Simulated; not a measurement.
# Ni2Se2Tl, ωPBEh: a self-consistent calculation at fixed positions

Program: an electronic-structure code (development build), plane waves with its own PAW datasets. The cell is strained, with displaced atoms. It was generated, and needn't be a real material.

## Input

Lengths are in Å, energies in eV and positions fractional. Keys for the starting density, mixing and convergence are left out.

```yaml
crystal:
  lattice:
    - [-0.012433, 3.796757, -0.008324]
    - [3.80488, -0.012433, 0.000683]
    - [1.895039, 1.906598, -6.575287]
  atoms:
    - { symbol: Ni, position: [0.753724, 0.200604, 0.477017] }
    - { symbol: Ni, position: [0.238038, 0.77758, 0.508938] }
    - { symbol: Se, position: [0.411463, 0.409501, 0.224009] }
    - { symbol: Se, position: [0.673992, 0.647476, 0.697979] }
    - { symbol: Tl, position: [0.934356, 0.959512, 0.014286] }
kpoints:
  mp_grid: { grid: [3, 3, 2], shift: [0, 0, 0] }
magnetization:
  spin_polarized: false
scf:
  occupations: { method: fermi_dirac }
hamiltonian:
  pseudopotentials: { kind: paw }
  xc: wpbeh
basis:
  ecutwfc: 420
```

## Result

The hybrid ran on the mesh above. Its free energy and density were then corrected to a 5×5×3 mesh, by adding the change that a PBE run showed between the two meshes.

- Free energy: -34052.4860 eV per cell, -6810.4972 eV per atom (its zero depends on the PAW datasets)
- Valence electrons: 81
- k-points at the start of the run: 10
- Spin: not polarised

Electrons near each atom are the smooth valence density's integral over a sphere (radii in Å: Ni 1.38, Se 1.40, Tl 1.40). The spheres may overlap, only waves up to 11 Å⁻¹ are summed, and the values aren't ionic charges.

| Atom | Electrons |
|---|---|
| Ni 1 | 17.81 |
| Ni 2 | 17.85 |
| Se 3 | 15.09 |
| Se 4 | 15.30 |
| Tl 5 | 11.25 |

Long-wave Fourier components of the smooth valence density, as the integral over the cell of the density times exp(-iG·r), in electrons:

| h k l | d, Å | Re | Im |
|---|---|---|---|
| 0 0 1 | 6.571 | -24.7 | -3.06 |
| 0 1 0 | 3.655 | -2.41 | 5.68 |
| 0 1 1 | 3.654 | -16.7 | -0.73 |
| 1 0 1 | 3.652 | -7.06 | 3.13 |
| 1 0 0 | 3.643 | -6.83 | 7.63 |
| 0 0 2 | 3.286 | 15.2 | -9.61 |
| 1 0 2 | 2.875 | 18.6 | 4.75 |
| 0 1 -1 | 2.873 | 16.5 | -4.32 |
| 0 1 2 | 2.872 | 34.6 | 7.65 |
| 1 0 -1 | 2.863 | 16.1 | -4.95 |
| 1 -1 0 | 2.696 | 1.39 | 0.21 |
| 1 1 1 | 2.679 | 0.31 | -4.20 |
| 1 -1 1 | 2.498 | 29.7 | 0.40 |
| 1 -1 -1 | 2.492 | 25.2 | 0.34 |

This state isn't known to be the ground state. Spin polarisation was switched off, and a magnetic state may lie much lower.
